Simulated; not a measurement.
# Cu2Pd2Br8, PBE: a self-consistent calculation at fixed positions

Program: an electronic-structure code (development build), plane waves with its own PAW datasets. The cell is a known structure type with other elements put in, then strained and with its atoms displaced. It was generated, and needn't be a real material.

## Input

Lengths are in Å, energies in eV and positions fractional. Keys for the starting density, mixing and convergence are left out.

```yaml
crystal:
  lattice:
    - [5.639833, -0.042374, 0.05061]
    - [-0.042374, 5.787236, -0.078288]
    - [0.093631, -0.144835, 10.737831]
  atoms:
    - { symbol: Cu, position: [0.49863, 0.508684, 0.505165] }
    - { symbol: Cu, position: [0.500383, 0.492834, 0.998677] }
    - { symbol: Pd, position: [0.496759, 0.014606, 0.24861] }
    - { symbol: Pd, position: [0.994901, 0.489664, 0.745863] }
    - { symbol: Br, position: [0.72266, 0.249558, 0.367173] }
    - { symbol: Br, position: [0.238666, 0.26793, 0.624288] }
    - { symbol: Br, position: [0.269691, 0.768716, 0.380347] }
    - { symbol: Br, position: [0.769586, 0.744253, 0.625337] }
    - { symbol: Br, position: [0.748062, 0.768462, 0.1352] }
    - { symbol: Br, position: [0.211184, 0.744236, 0.876413] }
    - { symbol: Br, position: [0.251131, 0.218839, 0.127072] }
    - { symbol: Br, position: [0.762553, 0.25835, 0.867668] }
kpoints:
  mp_grid: { grid: [3, 3, 2], shift: [0.0, 0.0, 0.0] }
magnetization:
  spin_polarized: false
scf:
  occupations: { method: fermi_dirac }
  lower_state_search: "off"
hamiltonian:
  pseudopotentials: { kind: paw }
  xc: pbe
basis:
  ecutwfc: 420
```

## Result

- Free energy: -49461.7922 eV per cell, -4121.8160 eV per atom (its zero depends on the PAW datasets)
- Energy extrapolated to zero smearing: -49461.5189 eV per cell
- Valence electrons: 130
- k-points at the start of the run: 10
- Spin: not polarised

Electrons near each atom are the smooth valence density's integral over a sphere (radii in Å: Cu 1.40, Pd 1.40, Br 1.40). The spheres may overlap, only waves up to 11 Å⁻¹ are summed, and the values aren't ionic charges.

| Atom | Electrons |
|---|---|
| Cu 1 | 18.48 |
| Cu 2 | 18.25 |
| Pd 3 | 17.64 |
| Pd 4 | 17.62 |
| Br 5 | 6.23 |
| Br 6 | 6.21 |
| Br 7 | 6.11 |
| Br 8 | 6.12 |
| Br 9 | 6.13 |
| Br 10 | 6.11 |
| Br 11 | 6.17 |
| Br 12 | 6.18 |

Long-wave Fourier components of the smooth valence density, as its integral over the cell times exp(-iG·r), in electrons:

| h k l | d, Å | Re | Im |
|---|---|---|---|
| 0 0 1 | 10.734 | -0.76 | 0.50 |
| 0 1 0 | 5.785 | -33.8 | -2.18 |
| 1 0 0 | 5.639 | -33.6 | 0.15 |
| 0 0 2 | 5.367 | 2.21 | -1.91 |
| 0 1 -1 | 5.151 | 1.76 | 31.5 |
| 0 1 1 | 5.037 | 0.98 | -35.1 |
| 1 0 1 | 5.028 | 0.27 | 32.7 |
| 1 0 -1 | 4.957 | 1.52 | -32.0 |
| 1 -1 0 | 4.067 | 4.47 | -2.52 |
| 1 1 0 | 4.009 | 4.35 | 0.14 |
| 0 1 -2 | 3.988 | -31.9 | 2.27 |
| 1 0 2 | 3.922 | -31.8 | -2.14 |
| 0 1 2 | 3.883 | -31.6 | 3.63 |
| 1 0 -2 | 3.854 | -31.5 | -1.52 |

This state isn't known to be the ground state.
